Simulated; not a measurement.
# Ce4Pt4In4, PBE: a self-consistent calculation at fixed positions

Program: an electronic-structure code (development build), plane waves with its own PAW datasets. The cell is a known structure type with other elements put in, at an estimated volume. It was generated, and needn't be a real material.

## Input

Lengths are in Å, energies in eV and positions fractional. Keys for the starting density, mixing and convergence are left out.

```yaml
crystal:
  lattice:
    - [7.653883, 0.0, 0.0]
    - [0.0, 8.08982, 0.0]
    - [0.0, 0.0, 4.778344]
  atoms:
    - { symbol: Ce, position: [0.48789, 0.20123, 0.75] }
    - { symbol: Ce, position: [0.51211, 0.79877, 0.25] }
    - { symbol: Ce, position: [0.01211, 0.70123, 0.25] }
    - { symbol: Ce, position: [0.98789, 0.29877, 0.75] }
    - { symbol: Pt, position: [0.70069, 0.58502, 0.7559] }
    - { symbol: Pt, position: [0.29931, 0.41498, 0.2559] }
    - { symbol: Pt, position: [0.79931, 0.08502, 0.2559] }
    - { symbol: Pt, position: [0.20069, 0.91498, 0.7559] }
    - { symbol: In, position: [0.81342, 0.9132, 0.7533] }
    - { symbol: In, position: [0.18658, 0.0868, 0.2533] }
    - { symbol: In, position: [0.68658, 0.4132, 0.2533] }
    - { symbol: In, position: [0.31342, 0.5868, 0.7533] }
kpoints:
  mp_grid: { grid: [3, 3, 4], shift: [0.5, 0.5, 0.0] }
magnetization:
  spin_polarized: false
scf:
  occupations: { method: fermi_dirac }
  lower_state_search: "off"
hamiltonian:
  pseudopotentials: { kind: paw }
  xc: pbe
basis:
  ecutwfc: 420
```

## Result

- Free energy: -98795.5239 eV per cell, -8232.9603 eV per atom (its zero depends on the PAW datasets)
- Energy extrapolated to zero smearing: -98794.9981 eV per cell
- Valence electrons: 172
- k-points at the start of the run: 12
- Spin: not polarised

Electrons near each atom are the smooth valence density's integral over a sphere (radii in Å: Ce 1.40, Pt 1.40, In 1.40). The spheres may overlap, only waves up to 11 Å⁻¹ are summed, and the values aren't ionic charges.

| Atom | Electrons |
|---|---|
| Ce 1 | 9.25 |
| Ce 2 | 9.25 |
| Ce 3 | 9.25 |
| Ce 4 | 9.25 |
| Pt 5 | 16.92 |
| Pt 6 | 16.92 |
| Pt 7 | 16.92 |
| Pt 8 | 16.92 |
| In 9 | 11.60 |
| In 10 | 11.60 |
| In 11 | 11.60 |
| In 12 | 11.60 |

Long-wave Fourier components of the smooth valence density, as its integral over the cell times exp(-iG·r), in electrons:

| h k l | d, Å | Re | Im |
|---|---|---|---|
| 1 1 0 | 5.560 | 20.1 | 0.00 |
| 1 -1 0 | 5.560 | 20.1 | 0.00 |
| 0 1 1 | 4.114 | -21.3 | 1.46 |
| 0 1 -1 | 4.114 | 21.3 | 1.46 |
| 0 2 0 | 4.045 | 21.2 | 0.00 |
| 2 0 0 | 3.827 | -43.0 | 0.00 |
| 1 1 1 | 3.624 | 14.4 | -0.97 |
| 1 1 -1 | 3.624 | -14.4 | -0.97 |
| 1 -1 1 | 3.624 | 14.4 | -0.97 |
| 1 -1 -1 | 3.624 | -14.4 | -0.97 |
| 1 2 0 | 3.576 | 12.5 | 0.00 |
| 1 -2 0 | 3.576 | -12.5 | 0.00 |
| 2 1 0 | 3.459 | 5.16 | 0.00 |
| 2 -1 0 | 3.459 | -5.16 | 0.00 |

This state isn't known to be the ground state.
